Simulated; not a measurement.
# Cd3In2, PBE: a self-consistent calculation at fixed positions

Program: an electronic-structure code (development build), plane waves with its own PAW datasets. The cell is a known structure type with other elements put in, then strained and with its atoms displaced. It was generated, and needn't be a real material.

## Input

Lengths are in Å, energies in eV and positions fractional. Keys for the starting density, mixing and convergence are left out.

```yaml
crystal:
  lattice:
    - [2.442053, 4.215163, -0.000915]
    - [-2.432585, 4.209697, -0.001974]
    - [0.001674, -0.002635, 7.698043]
  atoms:
    - { symbol: Cd, position: [0.060492, 0.951107, 0.981044] }
    - { symbol: In, position: [0.35348, 0.282763, 0.223411] }
    - { symbol: In, position: [0.671827, 0.676895, 0.76728] }
    - { symbol: Cd, position: [0.325148, 0.349058, 0.56833] }
    - { symbol: Cd, position: [0.686735, 0.651829, 0.328366] }
kpoints:
  mp_grid: { grid: [4, 4, 3], shift: [0.0, 0.0, 0.5] }
magnetization:
  spin_polarized: false
scf:
  occupations: { method: fermi_dirac }
  lower_state_search: "off"
hamiltonian:
  pseudopotentials: { kind: paw }
  xc: pbe
basis:
  ecutwfc: 420
```

## Result

- Free energy: -35958.0501 eV per cell, -7191.6100 eV per atom (its zero depends on the PAW datasets)
- Energy extrapolated to zero smearing: -35958.0130 eV per cell
- Valence electrons: 86
- k-points at the start of the run: 26
- Spin: not polarised

Electrons near each atom are the smooth valence density's integral over a sphere (radii in Å: Cd 1.40, In 1.40). The spheres may overlap, only waves up to 11 Å⁻¹ are summed, and the values aren't ionic charges.

| Atom | Electrons |
|---|---|
| Cd 1 | 18.59 |
| In 2 | 11.46 |
| In 3 | 11.31 |
| Cd 4 | 18.68 |
| Cd 5 | 18.69 |

Long-wave Fourier components of the smooth valence density, as its integral over the cell times exp(-iG·r), in electrons:

| h k l | d, Å | Re | Im |
|---|---|---|---|
| 0 0 1 | 7.698 | -4.02 | -6.36 |
| 1 0 0 | 4.223 | -8.87 | -4.66 |
| 0 1 0 | 4.215 | -9.49 | 4.10 |
| 1 1 0 | 4.212 | -11.6 | -1.07 |
| 0 0 2 | 3.849 | -0.90 | 3.86 |
| 1 0 1 | 3.703 | 25.6 | 4.88 |
| 1 0 -1 | 3.703 | 17.7 | -5.38 |
| 0 1 -1 | 3.698 | 26.7 | 5.68 |
| 1 1 -1 | 3.696 | 26.7 | -13.5 |
| 0 1 1 | 3.696 | 24.9 | 13.0 |
| 1 1 1 | 3.694 | 20.5 | -0.35 |
| 1 0 2 | 2.845 | -2.71 | -15.8 |
| 1 0 -2 | 2.845 | 38.7 | -23.4 |
| 0 1 -2 | 2.843 | 37.0 | -10.8 |

This state isn't known to be the ground state.
